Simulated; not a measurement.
# S8Yb4Cd2, PBE: a self-consistent calculation at fixed positions

Program: an electronic-structure code (development build), plane waves with its own PAW datasets. The cell is strained, with displaced atoms. It was generated, and needn't be a real material.

## Input

Lengths are in Å, energies in eV and positions fractional. Keys for the starting density, mixing and convergence are left out.

```yaml
crystal:
  lattice:
    - [3.2e-05, 5.434765, 5.433986]
    - [5.438385, -0.003057, 5.437075]
    - [5.438063, 5.437533, -0.002735]
  atoms:
    - { symbol: S, position: [0.378928, 0.377445, 0.343522] }
    - { symbol: S, position: [0.364796, 0.870285, 0.876704] }
    - { symbol: S, position: [0.364395, 0.3916, 0.874272] }
    - { symbol: S, position: [0.879909, 0.378837, 0.867444] }
    - { symbol: S, position: [0.877137, 0.37606, 0.40056] }
    - { symbol: S, position: [0.85132, 0.882618, 0.896528] }
    - { symbol: S, position: [0.395431, 0.832782, 0.389877] }
    - { symbol: S, position: [0.856056, 0.90943, 0.402206] }
    - { symbol: Yb, position: [0.615792, 0.627, 0.638803] }
    - { symbol: Yb, position: [0.155205, 0.596161, 0.630715] }
    - { symbol: Yb, position: [0.57949, 0.656988, 0.131623] }
    - { symbol: Yb, position: [0.624232, 0.142159, 0.618554] }
    - { symbol: Cd, position: [0.000517, 0.998416, 0.006155] }
    - { symbol: Cd, position: [0.275311, 0.238341, 0.245381] }
kpoints:
  mp_grid: { grid: [3, 3, 3], shift: [0.0, 0.5, 0.5] }
magnetization:
  spin_polarized: false
scf:
  occupations: { method: fermi_dirac }
  lower_state_search: "off"
hamiltonian:
  pseudopotentials: { kind: paw }
  xc: pbe
basis:
  ecutwfc: 420
```

## Result

- Free energy: -78921.6699 eV per cell, -5637.2621 eV per atom (its zero depends on the PAW datasets)
- Energy extrapolated to zero smearing: -78921.2953 eV per cell
- Valence electrons: 184
- k-points at the start of the run: 14
- Spin: not polarised

Electrons near each atom are the smooth valence density's integral over a sphere (radii in Å: S 1.32, Yb 1.40, Cd 1.40). The spheres may overlap, only waves up to 11 Å⁻¹ are summed, and the values aren't ionic charges.

| Atom | Electrons |
|---|---|
| S 1 | 5.60 |
| S 2 | 5.53 |
| S 3 | 5.55 |
| S 4 | 5.39 |
| S 5 | 5.34 |
| S 6 | 5.38 |
| S 7 | 5.57 |
| S 8 | 5.41 |
| Yb 9 | 22.11 |
| Yb 10 | 22.09 |
| Yb 11 | 22.16 |
| Yb 12 | 22.09 |
| Cd 13 | 19.02 |
| Cd 14 | 19.08 |

Long-wave Fourier components of the smooth valence density, as its integral over the cell times exp(-iG·r), in electrons:

| h k l | d, Å | Re | Im |
|---|---|---|---|
| 0 1 0 | 6.281 | -12.7 | 11.5 |
| 0 0 1 | 6.281 | -11.6 | 12.9 |
| 1 1 1 | 6.277 | -11.2 | -11.9 |
| 1 0 0 | 6.277 | -23.8 | 5.06 |
| 0 1 1 | 5.438 | 6.80 | -2.35 |
| 1 0 1 | 5.438 | -0.28 | 0.31 |
| 1 1 0 | 5.437 | 6.23 | 1.61 |
| 0 1 -1 | 3.847 | 30.6 | 12.3 |
| 1 -1 0 | 3.845 | 29.4 | 14.9 |
| 1 1 2 | 3.845 | 31.1 | -1.07 |
| 1 2 1 | 3.845 | 30.2 | -0.13 |
| 1 0 -1 | 3.845 | 31.3 | -5.79 |
| 2 1 1 | 3.843 | 29.9 | 3.46 |
| 1 -1 1 | 3.280 | 37.3 | -36.2 |

This state isn't known to be the ground state.
